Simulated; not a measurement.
# LiZn, a composed functional: a self-consistent calculation at fixed positions

Program: an electronic-structure code (development build), plane waves with its own PAW datasets. The cell is a known structure type with other elements put in, at an estimated volume. It was generated, and needn't be a real material.

## Input

Lengths are in Å, energies in eV and positions fractional. Keys for the starting density, mixing and convergence are left out.

```yaml
crystal:
  lattice:
    - [2.859506, 0.0, 0.0]
    - [0.0, 2.859506, 0.0]
    - [0.0, 0.0, 2.859506]
  atoms:
    - { symbol: Li, position: [0.0, 0.0, 0.0] }
    - { symbol: Zn, position: [0.5, 0.5, 0.5] }
kpoints:
  mp_grid: { grid: [6, 6, 6], shift: [0.0, 0.0, 0.0] }
magnetization:
  spin_polarized: false
scf:
  occupations: { method: fermi_dirac }
  lower_state_search: "off"
hamiltonian:
  pseudopotentials: { kind: paw }
  xc: { exchange: { rpw86: 0.34, rpbe: 0.66 }, correlation: lda }
basis:
  ecutwfc: 420
```

## Result

- Free energy: -3573.9549 eV per cell, -1786.9775 eV per atom (its zero depends on the PAW datasets)
- Energy extrapolated to zero smearing: -3573.9362 eV per cell
- Valence electrons: 15
- k-points at the start of the run: 20
- Spin: not polarised

Electrons near each atom are the smooth valence density's integral over a sphere (radii in Å: Li 1.40, Zn 1.40). The spheres may overlap, only waves up to 11 Å⁻¹ are summed, and the values aren't ionic charges.

| Atom | Electrons |
|---|---|
| Li 1 | 3.27 |
| Zn 2 | 11.38 |

Long-wave Fourier components of the smooth valence density, as the integral over the cell of the density times exp(-iG·r), in electrons:

| h k l | d, Å | Re | Im |
|---|---|---|---|
| 0 0 1 | 2.860 | -6.38 | 0.00 |
| 0 1 0 | 2.860 | -6.38 | 0.00 |
| 1 0 0 | 2.860 | -6.38 | 0.00 |
| 0 1 1 | 2.022 | 7.89 | 0.00 |
| 0 1 -1 | 2.022 | 7.89 | 0.00 |
| 1 0 1 | 2.022 | 7.89 | 0.00 |
| 1 0 -1 | 2.022 | 7.89 | 0.00 |
| 1 1 0 | 2.022 | 7.89 | 0.00 |
| 1 -1 0 | 2.022 | 7.89 | 0.00 |
| 1 1 1 | 1.651 | -3.99 | 0.00 |
| 1 1 -1 | 1.651 | -3.99 | 0.00 |
| 1 -1 1 | 1.651 | -3.99 | 0.00 |
| 1 -1 -1 | 1.651 | -3.99 | 0.00 |
| 0 0 2 | 1.430 | 5.75 | 0.00 |

This state isn't known to be the ground state.
